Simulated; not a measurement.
# Zr2S2Sn2, r2SCAN with spin-orbit coupling: a self-consistent calculation at fixed positions

Program: an electronic-structure code (development build), plane waves with its own PAW datasets. The cell is a known structure type with other elements put in, then strained and with its atoms displaced. It was generated, and needn't be a real material.

## Input

Lengths are in Å, energies in eV and positions fractional. Keys for the starting density, mixing and convergence are left out.

```yaml
crystal:
  lattice:
    - [3.738149, -0.019033, 0.053422]
    - [-0.019033, 3.677034, 0.013775]
    - [0.118143, 0.030464, 8.139143]
  atoms:
    - { symbol: Zr, position: [0.964011, 0.462055, 0.244261] }
    - { symbol: Zr, position: [0.51915, 0.048375, 0.722463] }
    - { symbol: S, position: [0.968796, 0.584374, 0.629302] }
    - { symbol: S, position: [0.556535, 0.994074, 0.364611] }
    - { symbol: Sn, position: [0.036482, 0.954673, 0.988744] }
    - { symbol: Sn, position: [0.511732, 0.429509, 0.986236] }
kpoints:
  mp_grid: { grid: [5, 5, 3], shift: [0.5, 0.5, 0.0] }
magnetization:
  noncollinear: true
  spin_orbit: true
scf:
  occupations: { method: fermi_dirac }
hamiltonian:
  pseudopotentials: { kind: paw_fr }
  xc: r2scan
basis:
  ecutwfc: 500
```

## Result

- Free energy: -22250.9241 eV per cell, -3708.4874 eV per atom (its zero depends on the PAW datasets)
- Energy extrapolated to zero smearing: -22250.8980 eV per cell
- Valence electrons: 64
- k-points at the start of the run: 38
- Spin: spinor wavefunctions, with every site's spin moment under 0.01 μB

Electrons near each atom are the smooth valence density's integral over a sphere (radii in Å: Zr 1.40, S 1.32, Sn 1.40). The spheres may overlap, only waves up to 11 Å⁻¹ are summed, and the values aren't ionic charges.

| Atom | Electrons |
|---|---|
| Zr 1 | 10.17 |
| Zr 2 | 10.17 |
| S 3 | 5.45 |
| S 4 | 5.44 |
| Sn 5 | 12.99 |
| Sn 6 | 13.04 |

Long-wave Fourier components of the smooth valence density, as its integral over the cell times exp(-iG·r), in electrons:

| h k l | d, Å | Re | Im |
|---|---|---|---|
| 0 0 1 | 8.136 | 16.9 | 1.71 |
| 0 0 2 | 4.068 | 4.10 | -0.07 |
| 1 0 0 | 3.737 | -0.21 | 3.07 |
| 0 1 0 | 3.677 | 0.90 | -3.41 |
| 1 0 1 | 3.434 | 2.24 | -11.6 |
| 0 1 1 | 3.360 | -1.59 | 6.05 |
| 1 0 -1 | 3.359 | -0.20 | 6.07 |
| 0 1 -1 | 3.341 | -0.49 | -10.5 |
| 1 0 2 | 2.792 | 0.01 | -6.65 |
| 0 1 2 | 2.738 | 1.38 | 4.42 |
| 0 1 -2 | 2.717 | -0.16 | -1.19 |
| 1 0 -2 | 2.713 | -0.26 | 0.17 |
| 0 0 3 | 2.712 | 19.6 | 4.24 |
| 1 -1 0 | 2.635 | -0.72 | -8.61 |

This state isn't known to be the ground state.
